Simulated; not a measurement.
# Rh3B2Ce, r2SCAN: a self-consistent calculation at fixed positions

Program: an electronic-structure code (development build), plane waves with its own PAW datasets. The cell is strained, with displaced atoms. It was generated, and needn't be a real material.

## Input

Lengths are in Å, energies in eV and positions fractional. Keys for the starting density, mixing and convergence are left out.

```yaml
crystal:
  lattice:
    - [5.517989, 0.009254, 0.012403]
    - [-2.75098, 4.77755, -0.003915]
    - [0.006984, 0.001487, 3.096405]
  atoms:
    - { symbol: Rh, position: [0.977783, 0.473896, 0.478443], spin: 1.0 }
    - { symbol: Rh, position: [0.50653, 0.032068, 0.4877], spin: -1.0 }
    - { symbol: Rh, position: [0.518441, 0.529018, 0.485614], spin: 1.0 }
    - { symbol: B, position: [0.345286, 0.656518, 0.971422] }
    - { symbol: B, position: [0.672113, 0.338965, 0.955361] }
    - { symbol: Ce, position: [0.999667, 0.984529, 0.038602], spin: -1.0 }
kpoints:
  mp_grid: { grid: [4, 4, 6], shift: [0.0, 0.5, 0.0] }
magnetization:
  spin_polarized: true
scf:
  occupations: { method: fermi_dirac }
hamiltonian:
  pseudopotentials: { kind: paw }
  xc: r2scan
basis:
  ecutwfc: 500
```

## Result

- Free energy: -26152.6021 eV per cell, -4358.7670 eV per atom (its zero depends on the PAW datasets)
- Energy extrapolated to zero smearing: -26152.5510 eV per cell
- Valence electrons: 69
- k-points at the start of the run: 48
- Spin: collinear
- Total spin moment of the cell: about -0.9 μB

Electrons near each atom are the smooth valence density's integral over a sphere (radii in Å: Rh 1.40, B 1.15, Ce 1.40). The spheres may overlap, only waves up to 11 Å⁻¹ are summed, and the values aren't ionic charges. The spin moments are the program's own, from other spheres that don't overlap.

| Atom | Electrons | Spin moment, μB |
|---|---|---|
| Rh 1 | 16.65 | 0.03 |
| Rh 2 | 16.64 | 0.02 |
| Rh 3 | 16.71 | 0.02 |
| B 4 | 2.86 | 0.00 |
| B 5 | 3.16 | 0.00 |
| Ce 6 | 9.44 | -0.83 |

Long-wave Fourier components of the smooth valence density, as its integral over the cell times exp(-iG·r), in electrons:

| h k l | d, Å | Re | Im |
|---|---|---|---|
| 1 0 0 | 4.787 | -8.36 | 4.32 |
| 0 1 0 | 4.782 | -8.32 | -1.82 |
| 1 -1 0 | 4.773 | -7.87 | -1.60 |
| 0 0 1 | 3.096 | -25.4 | -3.79 |
| 1 1 0 | 2.764 | -3.56 | -3.20 |
| 2 -1 0 | 2.759 | -3.91 | -0.16 |
| 1 -2 0 | 2.756 | -3.16 | -8.85 |
| 1 0 1 | 2.605 | 11.8 | -3.49 |
| 1 -1 1 | 2.602 | 11.5 | 0.49 |
| 0 1 1 | 2.600 | 11.3 | 2.29 |
| 0 1 -1 | 2.598 | 11.3 | 1.71 |
| 1 0 -1 | 2.595 | 11.4 | -1.92 |
| 1 -1 -1 | 2.594 | 11.5 | 0.31 |
| 2 0 0 | 2.393 | 27.0 | -0.18 |

This state isn't known to be the ground state. An open f shell has many self-consistent states, and a run often ends in a higher one.
